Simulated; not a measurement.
# O2Al2AsSH2, a composed functional: a self-consistent calculation at fixed positions

Program: an electronic-structure code (development build), plane waves with its own PAW datasets. The system is an isolated atom, molecule or cluster in a periodic box.

## Input

Lengths are in Å, energies in eV and positions fractional. Keys for the starting density, mixing and convergence are left out.

```yaml
crystal:
  lattice:
    - [13.827125, 0.0, 0.0]
    - [0.0, 14.34582, 0.0]
    - [0.0, 0.0, 13.261767]
  atoms:
    - { symbol: O, position: [0.343974795, 0.513471915, 0.669078533], spin: 0.0 }
    - { symbol: Al, position: [0.415169686, 0.423540857, 0.605889274], spin: 0.0 }
    - { symbol: As, position: [0.51301695, 0.331287558, 0.526939199], spin: 0.0 }
    - { symbol: Al, position: [0.62649768, 0.38492038, 0.416279181], spin: 0.0 }
    - { symbol: O, position: [0.325107979, 0.574548334, 0.604071551], spin: 0.0 }
    - { symbol: S, position: [0.372039851, 0.676731453, 0.658423161], spin: 1.0 }
    - { symbol: H, position: [0.674892021, 0.323268547, 0.330921467], spin: 0.0 }
    - { symbol: H, position: [0.666127532, 0.486377005, 0.426741752], spin: 0.0 }
kpoints:
  mp_grid: { grid: [1, 1, 1], shift: [0.0, 0.0, 0.0] }
magnetization:
  spin_polarized: true
scf:
  occupations: { method: fermi_dirac }
hamiltonian:
  pseudopotentials: { kind: paw }
  xc: { exchange: r2scan, correlation: pbesol }
basis:
  ecutwfc: 500
```

## Result

- Free energy: -8026.1497 eV per cell, -1003.2687 eV per atom (its zero depends on the PAW datasets)
- Energy extrapolated to zero smearing: -8026.1426 eV per cell
- Valence electrons: 41
- k-points at the start of the run: 1
- Spin: collinear
- Total spin moment of the cell: about 1.0 μB

Electrons near each atom are the smooth valence density's integral over a sphere (radii in Å: O 0.95, Al 1.40, As 1.40, S 1.32, H 0.66). The spheres may overlap, only waves up to 11 Å⁻¹ are summed, and the values aren't ionic charges. The spin moments are the program's own, from other spheres that don't overlap.

| Atom | Electrons | Spin moment, μB |
|---|---|---|
| O 1 | 6.12 | 0.03 |
| Al 2 | 2.35 | 0.00 |
| As 3 | 14.25 | 0.01 |
| Al 4 | 2.30 | 0.00 |
| O 5 | 6.04 | 0.15 |
| S 6 | 5.27 | 0.22 |
| H 7 | 0.69 | 0.00 |
| H 8 | 0.71 | 0.00 |

Long-wave Fourier components of the smooth valence density, as its integral over the cell times exp(-iG·r), in electrons:

| h k l | d, Å | Re | Im |
|---|---|---|---|
| 0 1 0 | 14.346 | -26.8 | -8.44 |
| 1 0 0 | 13.827 | -29.8 | -10.7 |
| 0 0 1 | 13.262 | -31.0 | 14.9 |
| 1 1 0 | 9.956 | 27.1 | 19.3 |
| 1 -1 0 | 9.956 | 9.24 | -1.17 |
| 0 1 1 | 9.738 | 14.5 | -0.87 |
| 0 1 -1 | 9.738 | 24.7 | 21.2 |
| 1 0 1 | 9.571 | 37.0 | -4.16 |
| 1 0 -1 | 9.571 | 10.5 | 15.5 |
| 1 1 1 | 7.962 | -27.9 | -6.02 |
| 1 1 -1 | 7.962 | -11.6 | -26.2 |
| 1 -1 1 | 7.962 | -20.3 | 9.65 |
| 1 -1 -1 | 7.962 | 4.05 | 2.72 |
| 0 2 0 | 7.173 | 0.33 | 6.77 |

This state isn't known to be the ground state.
